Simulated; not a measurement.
# ScP, PBE: a self-consistent calculation at fixed positions

Program: an electronic-structure code (development build), plane waves with its own PAW datasets. The system is an isolated atom, molecule or cluster in a periodic box.

## Input

Lengths are in Å, energies in eV and positions fractional. Keys for the starting density, mixing and convergence are left out.

```yaml
crystal:
  lattice:
    - [13.520994, 0.0, 0.0]
    - [0.0, 12.284382, 0.0]
    - [0.0, 0.0, 12.226628]
  atoms:
    - { symbol: Sc, position: [0.20297, 0.356918, 0.887173] }
    - { symbol: P, position: [0.948285, 0.326003, 0.780047] }
kpoints:
  mp_grid: { grid: [1, 1, 1], shift: [0.0, 0.0, 0.0] }
magnetization:
  spin_polarized: false
scf:
  occupations: { method: fermi_dirac }
  lower_state_search: "off"
hamiltonian:
  pseudopotentials: { kind: paw }
  xc: pbe
basis:
  ecutwfc: 420
```

## Result

- Free energy: -2883.7401 eV per cell, -1441.8700 eV per atom (its zero depends on the PAW datasets)
- Energy extrapolated to zero smearing: -2883.4656 eV per cell
- Valence electrons: 16
- k-points at the start of the run: 1
- Spin: not polarised

Electrons near each atom are the smooth valence density's integral over a sphere (radii in Å: Sc 1.40, P 1.39). The spheres may overlap, only waves up to 11 Å⁻¹ are summed, and the values aren't ionic charges.

| Atom | Electrons |
|---|---|
| Sc 1 | 9.16 |
| P 2 | 3.77 |

Long-wave Fourier components of the smooth valence density, as its integral over the cell times exp(-iG·r), in electrons:

| h k l | d, Å | Re | Im |
|---|---|---|---|
| 1 0 0 | 13.521 | 7.80 | -8.25 |
| 0 1 0 | 12.284 | -8.61 | -12.4 |
| 0 0 1 | 12.227 | 8.66 | 11.5 |
| 1 1 0 | 9.092 | -9.92 | -1.03 |
| 1 -1 0 | 9.092 | 2.23 | 11.4 |
| 1 0 1 | 9.069 | 7.76 | -0.59 |
| 1 0 -1 | 9.069 | -1.66 | -13.1 |
| 0 1 1 | 8.666 | 3.98 | -12.6 |
| 0 1 -1 | 8.666 | -14.0 | -0.54 |
| 1 1 1 | 7.296 | -4.84 | -4.66 |
| 1 1 -1 | 7.296 | -8.76 | 8.21 |
| 1 -1 1 | 7.296 | -4.62 | 6.93 |
| 1 -1 -1 | 7.296 | 11.5 | 6.04 |
| 2 0 0 | 6.761 | -4.26 | -2.76 |

This state isn't known to be the ground state.
